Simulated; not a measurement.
# ZrTe4Ag2P2, r2SCAN: a self-consistent calculation at fixed positions

Program: an electronic-structure code (development build), plane waves with its own PAW datasets. The cell is disordered. It was generated, and needn't be a real material.

## Input

Lengths are in Å, energies in eV and positions fractional. Keys for the starting density, mixing and convergence are left out.

```yaml
crystal:
  lattice:
    - [7.294251, 0.297732, -0.371747]
    - [0.235885, 5.88711, 0.588419]
    - [-0.3206, 1.28018, 6.890496]
  atoms:
    - { symbol: Zr, position: [0.250716, 0.832402, 0.887828] }
    - { symbol: Te, position: [0.1224, 0.664215, 0.425947] }
    - { symbol: Te, position: [0.556134, 0.549974, 0.305062] }
    - { symbol: Te, position: [0.145846, 0.266432, 0.120309] }
    - { symbol: Te, position: [0.474304, 0.004125, 0.464745] }
    - { symbol: Ag, position: [0.714463, 0.160453, 0.090225] }
    - { symbol: Ag, position: [0.876909, 0.252622, 0.65234] }
    - { symbol: P, position: [0.449578, 0.423919, 0.721895] }
    - { symbol: P, position: [0.8586, 0.68228, 0.045137] }
kpoints:
  mp_grid: { grid: [3, 3, 3], shift: [0.0, 0.0, 0.0] }
magnetization:
  spin_polarized: false
scf:
  occupations: { method: fermi_dirac }
hamiltonian:
  pseudopotentials: { kind: paw }
  xc: r2scan
basis:
  ecutwfc: 500
```

## Result

- Free energy: -48894.5094 eV per cell, -5432.7233 eV per atom (its zero depends on the PAW datasets)
- Energy extrapolated to zero smearing: -48894.3914 eV per cell
- Valence electrons: 124
- k-points at the start of the run: 14
- Spin: not polarised

Electrons near each atom are the smooth valence density's integral over a sphere (radii in Å: Zr 1.40, Te 1.40, Ag 1.40, P 1.39). The spheres may overlap, only waves up to 11 Å⁻¹ are summed, and the values aren't ionic charges.

| Atom | Electrons |
|---|---|
| Zr 1 | 9.53 |
| Te 2 | 13.90 |
| Te 3 | 13.89 |
| Te 4 | 13.91 |
| Te 5 | 13.92 |
| Ag 6 | 17.79 |
| Ag 7 | 17.77 |
| P 8 | 3.97 |
| P 9 | 3.96 |

Long-wave Fourier components of the smooth valence density, as its integral over the cell times exp(-iG·r), in electrons:

| h k l | d, Å | Re | Im |
|---|---|---|---|
| 1 0 0 | 7.242 | -1.21 | 2.42 |
| 0 0 1 | 6.697 | -5.45 | -18.1 |
| 0 1 0 | 5.658 | 0.73 | -19.1 |
| 1 0 -1 | 5.222 | 7.57 | -8.16 |
| 0 1 1 | 5.100 | 9.65 | -5.53 |
| 1 1 0 | 4.702 | 18.1 | -5.04 |
| 1 0 1 | 4.660 | 5.67 | 15.8 |
| 1 -1 0 | 4.249 | -30.4 | 11.3 |
| 1 1 1 | 4.184 | 12.9 | 11.6 |
| 1 -1 -1 | 4.156 | 14.0 | 16.0 |
| 0 1 -1 | 3.818 | 2.86 | -19.1 |
| 2 0 0 | 3.621 | -1.99 | -12.9 |
| 1 1 -1 | 3.583 | -5.02 | -5.97 |
| 0 0 2 | 3.349 | 10.1 | -11.6 |

This state isn't known to be the ground state.
